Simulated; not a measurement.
# Yb2Pt4, r2SCAN +U: a self-consistent calculation at fixed positions

Program: an electronic-structure code (development build), plane waves with its own PAW datasets. The cell is strained, with displaced atoms. It was generated, and needn't be a real material.

## Input

Lengths are in Å, energies in eV and positions fractional. Keys for the starting density, mixing and convergence are left out.

```yaml
crystal:
  lattice:
    - [0.091555, 3.825876, 3.815144]
    - [3.854417, 0.133132, 3.773567]
    - [3.933952, 3.863834, 0.053596]
  atoms:
    - { symbol: Yb, position: [0.968795, 0.984933, 0.065581] }
    - { symbol: Yb, position: [0.199245, 0.321956, 0.250004] }
    - { symbol: Pt, position: [0.631533, 0.593613, 0.590178] }
    - { symbol: Pt, position: [0.137271, 0.644089, 0.612068] }
    - { symbol: Pt, position: [0.593129, 0.643824, 0.115268] }
    - { symbol: Pt, position: [0.604067, 0.126571, 0.552615] }
kpoints:
  mp_grid: { grid: [4, 4, 4], shift: [0.0, 0.0, 0.5] }
magnetization:
  spin_polarized: false
scf:
  occupations: { method: fermi_dirac }
hamiltonian:
  pseudopotentials: { kind: paw }
  xc: r2scan
  hubbard: { projectors: atomic, sites: [{ species: Yb, l: f, u_eff: 6.07 }] }
basis:
  ecutwfc: 500
```

## Result

- Free energy: -77762.7461 eV per cell, -12960.4577 eV per atom (its zero depends on the PAW datasets)
- Energy extrapolated to zero smearing: -77762.6775 eV per cell
- Valence electrons: 120
- k-points at the start of the run: 32
- Spin: not polarised

Electrons near each atom are the smooth valence density's integral over a sphere (radii in Å: Yb 1.40, Pt 1.40). The spheres may overlap, only waves up to 11 Å⁻¹ are summed, and the values aren't ionic charges.

| Atom | Electrons |
|---|---|
| Yb 1 | 22.35 |
| Yb 2 | 22.31 |
| Pt 3 | 17.26 |
| Pt 4 | 17.24 |
| Pt 5 | 17.23 |
| Pt 6 | 17.28 |

Eigenvalues of the Hubbard occupation matrices (for one spin):

- Yb 1 4f: 0.99 0.99 0.99 0.99 0.99 0.99 0.99
- Yb 2 4f: 0.99 0.99 0.99 0.99 0.99 0.99 0.99

Long-wave Fourier components of the smooth valence density, as the integral over the cell of the density times exp(-iG·r), in electrons:

| h k l | d, Å | Re | Im |
|---|---|---|---|
| 1 1 1 | 4.492 | 5.43 | -3.89 |
| 0 0 1 | 4.407 | -7.47 | -15.7 |
| 1 0 0 | 4.351 | 2.21 | 1.19 |
| 0 1 0 | 4.287 | -8.17 | 3.98 |
| 0 1 1 | 3.845 | 0.83 | 2.17 |
| 1 0 1 | 3.775 | 6.57 | -7.90 |
| 1 1 0 | 3.767 | 3.42 | 7.67 |
| 1 1 2 | 2.756 | 26.0 | -9.54 |
| 2 1 1 | 2.700 | 28.3 | 12.3 |
| 1 2 1 | 2.694 | 31.1 | -21.6 |
| 1 0 -1 | 2.688 | 26.6 | 8.22 |
| 1 -1 0 | 2.635 | 25.3 | 11.1 |
| 0 1 -1 | 2.633 | 27.8 | 4.62 |
| 1 2 2 | 2.347 | 22.5 | -14.2 |

This state isn't known to be the ground state.
